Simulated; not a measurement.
# In2S4Hg2, a composed functional: a self-consistent calculation at fixed positions

Program: an electronic-structure code (development build), plane waves with its own PAW datasets. The cell is a known structure type with other elements put in, at an estimated volume, with no exact symmetry. It was generated, and needn't be a real material.

## Input

Lengths are in Å, energies in eV and positions fractional. Keys for the starting density, mixing and convergence are left out.

```yaml
crystal:
  lattice:
    - [-3.80581468, 3.8110215, 3.24171549]
    - [3.796909, -3.81403348, 3.2347599]
    - [3.81050339, 3.81872219, -3.24526927]
  atoms:
    - { symbol: In, position: [0.749402, 0.252076, 0.492117] }
    - { symbol: In, position: [0.243276, 0.743887, 0.503479] }
    - { symbol: S, position: [0.677429, 0.182253, 0.852183] }
    - { symbol: S, position: [0.177113, 0.319871, 0.504644] }
    - { symbol: S, position: [0.330614, 0.838801, 0.163924] }
    - { symbol: S, position: [0.820346, 0.669587, 0.484176] }
    - { symbol: Hg, position: [0.250261, 0.244836, 0.992362] }
    - { symbol: Hg, position: [0.742518, 0.750861, 0.999982] }
kpoints:
  mp_grid: { grid: [4, 4, 4], shift: [0.0, 0.5, 0.5] }
magnetization:
  spin_polarized: false
scf:
  occupations: { method: gaussian, width: 0.0881 }
  lower_state_search: "off"
hamiltonian:
  pseudopotentials: { kind: paw }
  xc: { exchange: r2scan, correlation: pbe }
basis:
  ecutwfc: 500
```

## Result

- Free energy: -42501.0167 eV per cell, -5312.6271 eV per atom (its zero depends on the PAW datasets)
- Energy extrapolated to zero smearing: -42501.0072 eV per cell
- Valence electrons: 90
- k-points at the start of the run: 32
- Spin: not polarised

Electrons near each atom are the smooth valence density's integral over a sphere (radii in Å: In 1.40, S 1.32, Hg 1.40). The spheres may overlap, only waves up to 11 Å⁻¹ are summed, and the values aren't ionic charges.

| Atom | Electrons |
|---|---|
| In 1 | 11.52 |
| In 2 | 11.48 |
| S 3 | 5.27 |
| S 4 | 5.29 |
| S 5 | 5.34 |
| S 6 | 5.34 |
| Hg 7 | 18.38 |
| Hg 8 | 18.38 |

Long-wave Fourier components of the smooth valence density, as its integral over the cell times exp(-iG·r), in electrons:

| h k l | d, Å | Re | Im |
|---|---|---|---|
| 0 0 1 | 5.390 | 8.80 | -0.07 |
| 1 -1 0 | 5.384 | 9.18 | -0.43 |
| 0 1 -1 | 4.940 | 0.44 | 0.06 |
| 1 0 -1 | 4.938 | -2.82 | 0.21 |
| 1 0 0 | 4.935 | -0.66 | 0.13 |
| 0 1 0 | 4.925 | 0.27 | -0.41 |
| 1 -1 1 | 3.815 | 38.4 | 1.43 |
| 1 -1 -1 | 3.804 | 39.3 | -0.62 |
| 1 1 -1 | 3.238 | -30.3 | -0.88 |
| 0 1 -2 | 3.021 | -9.39 | -0.07 |
| 1 0 -2 | 3.018 | 7.82 | 0.27 |
| 2 -1 0 | 3.017 | 5.85 | -0.11 |
| 1 0 1 | 3.016 | -7.13 | 0.32 |
| 1 -2 1 | 3.016 | 7.66 | 0.04 |

This state isn't known to be the ground state.
